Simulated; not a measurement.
# Be2Br2O2, r2SCAN: a self-consistent calculation at fixed positions

Program: an electronic-structure code (development build), plane waves with its own PAW datasets. The cell is a known structure type with other elements put in, at an estimated volume. It was generated, and needn't be a real material.

## Input

Lengths are in Å, energies in eV and positions fractional. Keys for the starting density, mixing and convergence are left out.

```yaml
crystal:
  lattice:
    - [3.578337, 0.0, 0.0]
    - [0.0, 3.578337, 0.0]
    - [0.0, 0.0, 6.869114]
  atoms:
    - { symbol: Be, position: [0.0, 0.5, 0.1789] }
    - { symbol: Be, position: [0.5, 0.0, 0.8211] }
    - { symbol: Br, position: [0.0, 0.5, 0.6183] }
    - { symbol: Br, position: [0.5, 0.0, 0.3817] }
    - { symbol: O, position: [0.0, 0.0, 0.0] }
    - { symbol: O, position: [0.5, 0.5, 0.0] }
kpoints:
  mp_grid: { grid: [5, 5, 3], shift: [0.0, 0.0, 0.0] }
magnetization:
  spin_polarized: false
scf:
  occupations: { method: fermi_dirac, width: 0.0177 }
  lower_state_search: "off"
hamiltonian:
  pseudopotentials: { kind: paw }
  xc: r2scan
basis:
  ecutwfc: 500
```

## Result

- Free energy: -6904.2956 eV per cell, -1150.7159 eV per atom (its zero depends on the PAW datasets)
- Energy extrapolated to zero smearing: -6904.2892 eV per cell
- Valence electrons: 30
- k-points at the start of the run: 12
- Spin: not polarised

Electrons near each atom are the smooth valence density's integral over a sphere (radii in Å: Be 1.31, Br 1.40, O 0.95). The spheres may overlap, only waves up to 11 Å⁻¹ are summed, and the values aren't ionic charges.

| Atom | Electrons |
|---|---|
| Be 1 | 1.13 |
| Be 2 | 1.13 |
| Br 3 | 6.07 |
| Br 4 | 6.07 |
| O 5 | 5.41 |
| O 6 | 5.41 |

Long-wave Fourier components of the smooth valence density, as its integral over the cell times exp(-iG·r), in electrons:

| h k l | d, Å | Re | Im |
|---|---|---|---|
| 0 0 1 | 6.869 | 4.01 | 0.00 |
| 0 0 2 | 3.435 | 9.63 | 0.00 |
| 0 1 1 | 3.174 | 0.00 | -3.66 |
| 0 1 -1 | 3.174 | 0.00 | 3.66 |
| 1 0 1 | 3.174 | 0.00 | 3.66 |
| 1 0 -1 | 3.174 | 0.00 | -3.66 |
| 1 1 0 | 2.530 | 3.72 | 0.00 |
| 1 -1 0 | 2.530 | 3.72 | 0.00 |
| 0 1 2 | 2.478 | 0.00 | 3.90 |
| 0 1 -2 | 2.478 | 0.00 | -3.90 |
| 1 0 2 | 2.478 | 0.00 | -3.90 |
| 1 0 -2 | 2.478 | 0.00 | 3.90 |
| 1 1 1 | 2.374 | 9.54 | 0.00 |
| 1 1 -1 | 2.374 | 9.54 | 0.00 |

This state isn't known to be the ground state.
